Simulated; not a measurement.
# Hg4Na4F6, a composed functional: a self-consistent calculation at fixed positions

Program: an electronic-structure code (development build), plane waves with its own PAW datasets. The cell is a known structure type with other elements put in, at an estimated volume, with no exact symmetry. It was generated, and needn't be a real material.

## Input

Lengths are in Å, energies in eV and positions fractional. Keys for the starting density, mixing and convergence are left out.

```yaml
crystal:
  lattice:
    - [6.35401197, 0.03837239, -0.01374418]
    - [0.03924236, 6.65482231, 0.06852471]
    - [-2.98503189, 0.04213856, 5.70608113]
  atoms:
    - { symbol: Hg, position: [0.358939, 0.133309, 0.073686] }
    - { symbol: Hg, position: [0.646123, 0.621862, 0.414654] }
    - { symbol: Hg, position: [0.650518, 0.881287, 0.921215] }
    - { symbol: Hg, position: [0.330993, 0.364048, 0.577498] }
    - { symbol: Na, position: [0.135762, 0.828644, 0.409174] }
    - { symbol: Na, position: [0.842193, 0.322558, 0.092493] }
    - { symbol: Na, position: [0.872155, 0.140457, 0.577086] }
    - { symbol: Na, position: [0.143424, 0.664406, 0.894938] }
    - { symbol: F, position: [0.376612, 0.447018, 0.262639] }
    - { symbol: F, position: [0.617008, 0.897284, 0.234543] }
    - { symbol: F, position: [0.551382, 0.55473, 0.685987] }
    - { symbol: F, position: [0.393213, 0.082938, 0.772215] }
    - { symbol: F, position: [0.00857, 0.974787, 0.986333] }
    - { symbol: F, position: [0.989661, 0.540266, 0.5186] }
kpoints:
  mp_grid: { grid: [3, 3, 3], shift: [0.0, 0.0, 0.5] }
magnetization:
  spin_polarized: false
scf:
  occupations: { method: fermi_dirac }
  lower_state_search: "off"
hamiltonian:
  pseudopotentials: { kind: paw }
  xc: { exchange: pbe, correlation: pbe }
basis:
  ecutwfc: 420
```

## Result

- Free energy: -66042.4195 eV per cell, -4717.3157 eV per atom (its zero depends on the PAW datasets)
- Energy extrapolated to zero smearing: -66042.3805 eV per cell
- Valence electrons: 158
- k-points at the start of the run: 14
- Spin: not polarised

Electrons near each atom are the smooth valence density's integral over a sphere (radii in Å: Hg 1.40, Na 1.40, F 0.96). The spheres may overlap, only waves up to 11 Å⁻¹ are summed, and the values aren't ionic charges.

| Atom | Electrons |
|---|---|
| Hg 1 | 18.76 |
| Hg 2 | 19.02 |
| Hg 3 | 18.88 |
| Hg 4 | 19.16 |
| Na 5 | 8.22 |
| Na 6 | 8.20 |
| Na 7 | 8.22 |
| Na 8 | 8.26 |
| F 9 | 6.78 |
| F 10 | 6.77 |
| F 11 | 6.89 |
| F 12 | 6.83 |
| F 13 | 6.69 |
| F 14 | 6.74 |

Long-wave Fourier components of the smooth valence density, as its integral over the cell times exp(-iG·r), in electrons:

| h k l | d, Å | Re | Im |
|---|---|---|---|
| 0 1 0 | 6.653 | 0.46 | 1.75 |
| 0 0 1 | 5.699 | -1.73 | 0.37 |
| 1 0 0 | 5.623 | -27.5 | -2.74 |
| 1 0 -1 | 5.475 | -7.17 | -0.76 |
| 0 1 1 | 4.373 | 43.5 | 0.07 |
| 1 1 0 | 4.338 | -21.9 | 6.34 |
| 0 1 -1 | 4.284 | 39.5 | -4.28 |
| 1 -1 0 | 4.252 | 25.5 | 1.19 |
| 1 -1 -1 | 4.228 | -14.6 | -0.11 |
| 1 1 -1 | 4.227 | -6.96 | 3.44 |
| 0 2 0 | 3.327 | 9.24 | -2.29 |
| 1 0 1 | 3.306 | 2.21 | 2.40 |
| 1 0 -2 | 3.216 | 30.5 | 0.35 |
| 2 0 -1 | 3.175 | 0.63 | -3.47 |

This state isn't known to be the ground state.
